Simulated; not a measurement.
# S2Pr2F2, PBE: a self-consistent calculation at fixed positions

Program: an electronic-structure code (development build), plane waves with its own PAW datasets. The cell matches entry 1525876 of the Crystallography Open Database, at 1.010 times its volume per atom.

## Input

Lengths are in Å, energies in eV and positions fractional. Keys for the starting density, mixing and convergence are left out.

```yaml
crystal:
  lattice:
    - [3.970381, 0.0, 0.0]
    - [0.0, 3.970381, 0.0]
    - [0.0, 0.0, 6.946186]
  atoms:
    - { symbol: S, position: [0.25, 0.25, 0.6485] }
    - { symbol: S, position: [0.75, 0.75, 0.3515] }
    - { symbol: Pr, position: [0.25, 0.25, 0.231] }
    - { symbol: Pr, position: [0.75, 0.75, 0.769] }
    - { symbol: F, position: [0.75, 0.25, 0.0] }
    - { symbol: F, position: [0.25, 0.75, 0.0] }
kpoints:
  mp_grid: { grid: [5, 5, 3], shift: [0.0, 0.0, 0.0] }
magnetization:
  spin_polarized: false
scf:
  occupations: { method: fermi_dirac, width: 0.1426 }
  lower_state_search: "off"
hamiltonian:
  pseudopotentials: { kind: paw }
  xc: pbe
basis:
  ecutwfc: 420
```

## Result

- Free energy: -17301.3772 eV per cell, -2883.5629 eV per atom (its zero depends on the PAW datasets)
- Energy extrapolated to zero smearing: -17300.6237 eV per cell
- Valence electrons: 52
- k-points at the start of the run: 12
- Spin: not polarised

Electrons near each atom are the smooth valence density's integral over a sphere (radii in Å: S 1.32, Pr 1.40, F 0.96). The spheres may overlap, only waves up to 11 Å⁻¹ are summed, and the values aren't ionic charges.

| Atom | Electrons |
|---|---|
| S 1 | 5.39 |
| S 2 | 5.39 |
| Pr 3 | 10.32 |
| Pr 4 | 10.32 |
| F 5 | 6.71 |
| F 6 | 6.71 |

Long-wave Fourier components of the smooth valence density, as its integral over the cell times exp(-iG·r), in electrons:

| h k l | d, Å | Re | Im |
|---|---|---|---|
| 0 0 1 | 6.946 | 9.67 | 0.00 |
| 0 0 2 | 3.473 | -3.37 | 0.00 |
| 0 1 1 | 3.447 | -7.88 | 0.00 |
| 0 1 -1 | 3.447 | 7.88 | 0.00 |
| 1 0 1 | 3.447 | -7.88 | 0.00 |
| 1 0 -1 | 3.447 | 7.88 | 0.00 |
| 1 1 0 | 2.808 | -4.33 | 0.00 |
| 1 -1 0 | 2.808 | 4.33 | 0.00 |
| 0 1 2 | 2.614 | -5.97 | 0.00 |
| 0 1 -2 | 2.614 | 5.97 | 0.00 |
| 1 0 2 | 2.614 | -5.97 | 0.00 |
| 1 0 -2 | 2.614 | 5.97 | 0.00 |
| 1 1 1 | 2.603 | 11.4 | 0.00 |
| 1 1 -1 | 2.603 | 11.4 | 0.00 |

This state isn't known to be the ground state.
